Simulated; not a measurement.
# N2Nb2, PBE with spin-orbit coupling: a self-consistent calculation at fixed positions

Program: an electronic-structure code (development build), plane waves with its own PAW datasets. The cell matches entry 1539168 of the Crystallography Open Database, at 1.027 times its volume per atom.

## Input

Lengths are in Å, energies in eV and positions fractional. Keys for the starting density, mixing and convergence are left out.

```yaml
crystal:
  lattice:
    - [2.99371052, 0.0, 0.0]
    - [-1.49685526, 2.59263201, 0.0]
    - [0.0, 0.0, 5.58785603]
  atoms:
    - { symbol: "N", position: [0.0, 0.0, 0.0] }
    - { symbol: "N", position: [0.0, 0.0, 0.5] }
    - { symbol: Nb, position: [0.3333, 0.6667, 0.25], spin: 1, spin_axis: [0.0, 0.0, 1.0] }
    - { symbol: Nb, position: [0.6666, 0.3333, 0.75], spin: 1, spin_axis: [0.0, 0.0, 1.0] }
kpoints:
  mp_grid: { grid: [7, 7, 3], shift: [0.0, 0.0, 0.0] }
magnetization:
  noncollinear: true
  spin_orbit: true
scf:
  occupations: { method: fermi_dirac, width: 0.0281 }
hamiltonian:
  pseudopotentials: { kind: paw_fr }
  xc: pbe
basis:
  ecutwfc: 420
```

## Result

- Free energy: -9879.0453 eV per cell, -2469.7613 eV per atom (its zero depends on the PAW datasets)
- Energy extrapolated to zero smearing: -9879.0436 eV per cell
- Valence electrons: 36
- k-points at the start of the run: 56
- Spin: spinor wavefunctions, with every site's spin moment under 0.01 μB

Electrons near each atom are the smooth valence density's integral over a sphere (radii in Å: N 1.02, Nb 1.40). The spheres may overlap, only waves up to 11 Å⁻¹ are summed, and the values aren't ionic charges.

| Atom | Electrons |
|---|---|
| N 1 | 5.03 |
| N 2 | 5.03 |
| Nb 3 | 11.70 |
| Nb 4 | 11.70 |

Long-wave Fourier components of the smooth valence density, as its integral over the cell times exp(-iG·r), in electrons:

| h k l | d, Å | Re | Im |
|---|---|---|---|
| 0 0 2 | 2.794 | -6.25 | 0.00 |
| 0 1 0 | 2.593 | 0.28 | 0.00 |
| 1 0 0 | 2.593 | 0.28 | 0.00 |
| 1 -1 0 | 2.593 | 0.28 | 0.00 |
| 0 1 1 | 2.352 | 8.42 | 0.00 |
| 0 1 -1 | 2.352 | -8.42 | 0.00 |
| 1 0 1 | 2.352 | -8.42 | 0.00 |
| 1 0 -1 | 2.352 | 8.42 | 0.00 |
| 1 -1 1 | 2.352 | 8.42 | 0.00 |
| 1 -1 -1 | 2.352 | -8.42 | 0.00 |
| 0 1 2 | 1.901 | 7.15 | 0.00 |
| 0 1 -2 | 1.901 | 7.15 | 0.00 |
| 1 0 2 | 1.900 | 7.15 | 0.00 |
| 1 0 -2 | 1.900 | 7.15 | 0.00 |

This state isn't known to be the ground state.
